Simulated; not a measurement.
# ScHf, r2SCAN with spin-orbit coupling: a self-consistent calculation at fixed positions

Program: an electronic-structure code (development build), plane waves with its own PAW datasets. The cell is a known structure type with other elements put in, at an estimated volume. It was generated, and needn't be a real material.

## Input

Lengths are in Å, energies in eV and positions fractional. Keys for the starting density, mixing and convergence are left out.

```yaml
crystal:
  lattice:
    - [3.440631, 0.0, 0.0]
    - [0.0, 3.440631, 0.0]
    - [0.0, 0.0, 3.440631]
  atoms:
    - { symbol: Sc, position: [0.5, 0.5, 0.5] }
    - { symbol: Hf, position: [0.0, 0.0, 0.0] }
kpoints:
  mp_grid: { grid: [5, 5, 5], shift: [0.5, 0.5, 0.5] }
magnetization:
  noncollinear: true
  spin_orbit: true
scf:
  occupations: { method: fermi_dirac, width: 0.0457 }
hamiltonian:
  pseudopotentials: { kind: paw_fr }
  xc: r2scan
basis:
  ecutwfc: 500
```

## Result

- Free energy: -17846.8130 eV per cell, -8923.4065 eV per atom (its zero depends on the PAW datasets)
- Energy extrapolated to zero smearing: -17846.8006 eV per cell
- Valence electrons: 37
- k-points at the start of the run: 10
- Spin: spinor wavefunctions, with every site's spin moment under 0.01 μB

Electrons near each atom are the smooth valence density's integral over a sphere (radii in Å: Sc 1.40, Hf 1.40). The spheres may overlap, only waves up to 11 Å⁻¹ are summed, and the values aren't ionic charges.

| Atom | Electrons |
|---|---|
| Sc 1 | 9.74 |
| Hf 2 | 24.07 |

Long-wave Fourier components of the smooth valence density, as its integral over the cell times exp(-iG·r), in electrons:

| h k l | d, Å | Re | Im |
|---|---|---|---|
| 0 0 1 | 3.441 | 11.8 | 0.00 |
| 0 1 0 | 3.441 | 11.8 | 0.00 |
| 1 0 0 | 3.441 | 11.8 | 0.00 |
| 0 1 1 | 2.433 | 19.9 | 0.00 |
| 0 1 -1 | 2.433 | 19.9 | 0.00 |
| 1 0 1 | 2.433 | 19.9 | 0.00 |
| 1 0 -1 | 2.433 | 19.9 | 0.00 |
| 1 1 0 | 2.433 | 19.9 | 0.00 |
| 1 -1 0 | 2.433 | 19.9 | 0.00 |
| 1 1 1 | 1.986 | 8.02 | 0.00 |
| 1 1 -1 | 1.986 | 8.02 | 0.00 |
| 1 -1 1 | 1.986 | 8.02 | 0.00 |
| 1 -1 -1 | 1.986 | 8.02 | 0.00 |
| 0 0 2 | 1.720 | 13.4 | 0.00 |

This state isn't known to be the ground state.
